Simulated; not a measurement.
# N4Li4H8, PBE: a self-consistent calculation at fixed positions

Program: an electronic-structure code (development build), plane waves with its own PAW datasets. The cell is strained, with displaced atoms. It was generated, and needn't be a real material.

## Input

Lengths are in Å, energies in eV and positions fractional. Keys for the starting density, mixing and convergence are left out.

```yaml
crystal:
  lattice:
    - [-0.098395, 5.138838, -0.035676]
    - [5.022208, -0.098395, -0.052126]
    - [2.514756, 2.556393, -5.232392]
  atoms:
    - { symbol: "N", position: [0.633127, 0.663569, 0.219608] }
    - { symbol: "N", position: [0.33271, 0.865197, 0.784174] }
    - { symbol: "N", position: [0.139943, 0.137672, 0.217009] }
    - { symbol: "N", position: [0.869663, 0.360967, 0.78578] }
    - { symbol: Li, position: [0.491126, 0.002316, 0.985909] }
    - { symbol: Li, position: [0.02623, 0.504505, 0.990105] }
    - { symbol: H, position: [0.513469, 0.468785, 0.238157] }
    - { symbol: H, position: [0.505979, 0.765944, 0.756276] }
    - { symbol: H, position: [0.277674, 0.287452, 0.218597] }
    - { symbol: H, position: [0.724655, 0.49469, 0.762688] }
    - { symbol: H, position: [0.60865, 0.540581, 0.428357] }
    - { symbol: H, position: [0.448742, 0.056186, 0.578829] }
    - { symbol: H, position: [0.95756, 0.014581, 0.417073] }
    - { symbol: H, position: [0.975051, 0.372379, 0.581635] }
    - { symbol: Li, position: [0.003174, 0.997911, 0.995582] }
    - { symbol: Li, position: [0.251355, 0.738599, 0.503225] }
kpoints:
  mp_grid: { grid: [4, 4, 4], shift: [0.0, 0.5, 0.0] }
magnetization:
  spin_polarized: false
scf:
  occupations: { method: fermi_dirac }
  lower_state_search: "off"
hamiltonian:
  pseudopotentials: { kind: paw }
  xc: pbe
basis:
  ecutwfc: 420
```

## Result

- Free energy: -2488.4566 eV per cell, -155.5285 eV per atom (its zero depends on the PAW datasets)
- Energy extrapolated to zero smearing: -2488.4566 eV per cell
- Valence electrons: 40
- k-points at the start of the run: 32
- Spin: not polarised

Electrons near each atom are the smooth valence density's integral over a sphere (radii in Å: N 1.02, Li 1.40, H 0.66). The spheres may overlap, only waves up to 11 Å⁻¹ are summed, and the values aren't ionic charges.

| Atom | Electrons |
|---|---|
| N 1 | 5.05 |
| N 2 | 5.17 |
| N 3 | 5.16 |
| N 4 | 5.11 |
| Li 5 | 3.21 |
| Li 6 | 3.34 |
| H 7 | 0.89 |
| H 8 | 0.97 |
| H 9 | 0.98 |
| H 10 | 0.94 |
| H 11 | 0.76 |
| H 12 | 0.78 |
| H 13 | 0.81 |
| H 14 | 0.76 |
| Li 15 | 3.32 |
| Li 16 | 2.92 |

Long-wave Fourier components of the smooth valence density, as its integral over the cell times exp(-iG·r), in electrons:

| h k l | d, Å | Re | Im |
|---|---|---|---|
| 0 0 1 | 5.187 | 6.26 | 0.43 |
| 1 0 1 | 4.629 | 1.85 | 1.90 |
| 1 0 0 | 4.576 | 1.48 | -2.98 |
| 0 1 1 | 4.555 | 1.70 | -1.91 |
| 0 1 0 | 4.481 | 1.50 | 1.85 |
| 1 -1 0 | 3.661 | -2.89 | 0.13 |
| 1 1 1 | 3.521 | -2.74 | 0.07 |
| 1 -1 -1 | 2.998 | -1.14 | 15.9 |
| 1 -1 1 | 2.984 | 0.87 | -16.0 |
| 1 1 2 | 2.947 | 0.37 | 15.5 |
| 1 0 2 | 2.888 | 1.96 | -1.18 |
| 1 1 0 | 2.881 | 0.01 | -14.5 |
| 0 1 2 | 2.876 | 1.80 | 1.30 |
| 1 0 -1 | 2.849 | 2.24 | 0.18 |

This state isn't known to be the ground state.
